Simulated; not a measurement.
# InV, r2SCAN: a self-consistent calculation at fixed positions

Program: an electronic-structure code (development build), plane waves with its own PAW datasets. The cell is a known structure type with other elements put in, at an estimated volume. It was generated, and needn't be a real material.

## Input

Lengths are in Å, energies in eV and positions fractional. Keys for the starting density, mixing and convergence are left out.

```yaml
crystal:
  lattice:
    - [0.0, 2.760944, 2.760944]
    - [2.760944, 0.0, 2.760944]
    - [2.760944, 2.760944, 0.0]
  atoms:
    - { symbol: In, position: [0.5, 0.5, 0.5] }
    - { symbol: V, position: [0.0, 0.0, 0.0] }
kpoints:
  mp_grid: { grid: [6, 6, 6], shift: [0.0, 0.0, 0.0] }
magnetization:
  spin_polarized: false
scf:
  occupations: { method: fermi_dirac, width: 0.0141 }
  lower_state_search: "off"
hamiltonian:
  pseudopotentials: { kind: paw }
  xc: r2scan
basis:
  ecutwfc: 500
```

## Result

- Free energy: -8527.3071 eV per cell, -4263.6535 eV per atom (its zero depends on the PAW datasets)
- Energy extrapolated to zero smearing: -8527.3068 eV per cell
- Valence electrons: 26
- k-points at the start of the run: 16
- Spin: not polarised

Electrons near each atom are the smooth valence density's integral over a sphere (radii in Å: In 1.40, V 1.40). The spheres may overlap, only waves up to 11 Å⁻¹ are summed, and the values aren't ionic charges.

| Atom | Electrons |
|---|---|
| In 1 | 11.70 |
| V 2 | 11.87 |

Long-wave Fourier components of the smooth valence density, as its integral over the cell times exp(-iG·r), in electrons:

| h k l | d, Å | Re | Im |
|---|---|---|---|
| 0 0 1 | 3.188 | 0.65 | 0.00 |
| 0 1 0 | 3.188 | 0.65 | 0.00 |
| 1 0 0 | 3.188 | 0.65 | 0.00 |
| 1 1 1 | 3.188 | 0.65 | 0.00 |
| 0 1 1 | 2.761 | 14.7 | 0.00 |
| 1 0 1 | 2.761 | 14.7 | 0.00 |
| 1 1 0 | 2.761 | 14.7 | 0.00 |
| 0 1 -1 | 1.952 | 10.1 | 0.00 |
| 1 0 -1 | 1.952 | 10.1 | 0.00 |
| 1 1 2 | 1.952 | 10.1 | 0.00 |
| 1 2 1 | 1.952 | 10.1 | 0.00 |
| 1 -1 0 | 1.952 | 10.1 | 0.00 |
| 2 1 1 | 1.952 | 10.1 | 0.00 |
| 0 1 2 | 1.665 | 1.07 | 0.00 |

This state isn't known to be the ground state.
